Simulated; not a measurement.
# S4Pr4F4, PBE: a self-consistent calculation at fixed positions

Program: an electronic-structure code (development build), plane waves with its own PAW datasets. The cell is strained, with displaced atoms. It was generated, and needn't be a real material.

## Input

Lengths are in Å, energies in eV and positions fractional. Keys for the starting density, mixing and convergence are left out.

```yaml
crystal:
  lattice:
    - [7.862693, 0.142632, 0.080337]
    - [0.071316, 4.021546, 0.091495]
    - [0.070275, 0.16007, 7.174484]
  atoms:
    - { symbol: S, position: [0.144901, 0.193918, 0.624408] }
    - { symbol: S, position: [0.609266, 0.279829, 0.614742] }
    - { symbol: S, position: [0.381036, 0.74396, 0.359456] }
    - { symbol: S, position: [0.915785, 0.841625, 0.361104] }
    - { symbol: Pr, position: [0.128138, 0.304683, 0.237425] }
    - { symbol: Pr, position: [0.646598, 0.18326, 0.237705] }
    - { symbol: Pr, position: [0.378753, 0.770611, 0.775804] }
    - { symbol: Pr, position: [0.85139, 0.695924, 0.731383] }
    - { symbol: F, position: [0.363344, 0.290746, 0.964744] }
    - { symbol: F, position: [0.884535, 0.263372, 0.96617] }
    - { symbol: F, position: [0.168952, 0.755811, 0.997577] }
    - { symbol: F, position: [0.654554, 0.851621, 0.998827] }
kpoints:
  mp_grid: { grid: [3, 5, 3], shift: [0.0, 0.5, 0.5] }
magnetization:
  spin_polarized: false
scf:
  occupations: { method: fermi_dirac }
  lower_state_search: "off"
hamiltonian:
  pseudopotentials: { kind: paw }
  xc: pbe
basis:
  ecutwfc: 420
```

## Result

- Free energy: -34599.4896 eV per cell, -2883.2908 eV per atom (its zero depends on the PAW datasets)
- Energy extrapolated to zero smearing: -34598.5314 eV per cell
- Valence electrons: 104
- k-points at the start of the run: 23
- Spin: not polarised

Electrons near each atom are the smooth valence density's integral over a sphere (radii in Å: S 1.32, Pr 1.40, F 0.96). The spheres may overlap, only waves up to 11 Å⁻¹ are summed, and the values aren't ionic charges.

| Atom | Electrons |
|---|---|
| S 1 | 5.37 |
| S 2 | 5.43 |
| S 3 | 5.33 |
| S 4 | 5.52 |
| Pr 5 | 10.37 |
| Pr 6 | 10.43 |
| Pr 7 | 10.40 |
| Pr 8 | 10.35 |
| F 9 | 6.71 |
| F 10 | 6.69 |
| F 11 | 6.71 |
| F 12 | 6.72 |

Long-wave Fourier components of the smooth valence density, as its integral over the cell times exp(-iG·r), in electrons:

| h k l | d, Å | Re | Im |
|---|---|---|---|
| 1 0 0 | 7.858 | -0.49 | -0.71 |
| 0 0 1 | 7.168 | 14.2 | 2.00 |
| 1 0 1 | 5.346 | -1.46 | -4.62 |
| 1 0 -1 | 5.247 | -1.08 | 0.77 |
| 0 1 0 | 4.017 | 3.48 | -0.76 |
| 2 0 0 | 3.929 | -7.88 | 0.86 |
| 1 1 0 | 3.629 | -2.54 | 3.05 |
| 0 0 2 | 3.584 | -5.41 | 3.62 |
| 0 1 1 | 3.572 | -13.4 | -3.82 |
| 1 -1 0 | 3.526 | -4.79 | 6.33 |
| 2 0 1 | 3.473 | -25.6 | -0.31 |
| 0 1 -1 | 3.439 | 14.4 | 2.61 |
| 2 0 -1 | 3.418 | 12.7 | 2.31 |
| 1 1 1 | 3.303 | 5.95 | 0.96 |

This state isn't known to be the ground state.
